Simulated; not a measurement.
# Al4S2Sc4, r2SCAN: a self-consistent calculation at fixed positions

Program: an electronic-structure code (development build), plane waves with its own PAW datasets. The cell is a known structure type with other elements put in, at an estimated volume. It was generated, and needn't be a real material.

## Input

Lengths are in Å, energies in eV and positions fractional. Keys for the starting density, mixing and convergence are left out.

```yaml
crystal:
  lattice:
    - [1.876589, 3.250344, 0.0]
    - [-1.876589, 3.250344, 0.0]
    - [0.0, 0.0, 13.349821]
  atoms:
    - { symbol: Al, position: [0.3333, 0.3334, 0.0661] }
    - { symbol: Al, position: [0.6666, 0.6667, 0.5661] }
    - { symbol: Al, position: [0.3333, 0.3334, 0.4339] }
    - { symbol: Al, position: [0.6667, 0.6667, 0.9339] }
    - { symbol: S, position: [0.0, 0.0, 0.25] }
    - { symbol: S, position: [0.0, 0.0, 0.75] }
    - { symbol: Sc, position: [0.3333, 0.3334, 0.89298] }
    - { symbol: Sc, position: [0.6666, 0.6667, 0.39298] }
    - { symbol: Sc, position: [0.3333, 0.3334, 0.60702] }
    - { symbol: Sc, position: [0.6667, 0.6667, 0.10702] }
kpoints:
  mp_grid: { grid: [6, 6, 2], shift: [0.0, 0.0, 0.5] }
magnetization:
  spin_polarized: false
scf:
  occupations: { method: fermi_dirac }
  lower_state_search: "off"
hamiltonian:
  pseudopotentials: { kind: paw }
  xc: r2scan
basis:
  ecutwfc: 500
```

## Result

- Free energy: -12522.3297 eV per cell, -1252.2330 eV per atom (its zero depends on the PAW datasets)
- Energy extrapolated to zero smearing: -12522.2670 eV per cell
- Valence electrons: 68
- k-points at the start of the run: 21
- Spin: not polarised

Electrons near each atom are the smooth valence density's integral over a sphere (radii in Å: Al 1.40, S 1.32, Sc 1.40). The spheres may overlap, only waves up to 11 Å⁻¹ are summed, and the values aren't ionic charges.

| Atom | Electrons |
|---|---|
| Al 1 | 2.98 |
| Al 2 | 2.98 |
| Al 3 | 2.98 |
| Al 4 | 2.98 |
| S 5 | 5.22 |
| S 6 | 5.22 |
| Sc 7 | 10.28 |
| Sc 8 | 10.28 |
| Sc 9 | 10.28 |
| Sc 10 | 10.28 |

Long-wave Fourier components of the smooth valence density, as its integral over the cell times exp(-iG·r), in electrons:

| h k l | d, Å | Re | Im |
|---|---|---|---|
| 0 0 2 | 6.675 | 4.59 | 0.00 |
| 0 0 4 | 3.337 | -18.5 | 0.00 |
| 0 1 0 | 3.250 | -9.26 | 0.00 |
| 1 1 0 | 3.250 | -9.26 | 0.00 |
| 1 0 0 | 3.250 | -9.26 | 0.00 |
| 0 1 1 | 3.158 | 13.4 | 0.00 |
| 0 1 -1 | 3.158 | -13.4 | 0.00 |
| 1 1 1 | 3.158 | -13.4 | 0.00 |
| 1 1 -1 | 3.158 | 13.4 | 0.00 |
| 1 0 1 | 3.158 | 13.4 | 0.00 |
| 1 0 -1 | 3.158 | -13.4 | 0.00 |
| 0 1 2 | 2.922 | -8.47 | 0.00 |
| 0 1 -2 | 2.922 | -8.47 | 0.00 |
| 1 1 2 | 2.922 | -8.47 | 0.00 |

This state isn't known to be the ground state.
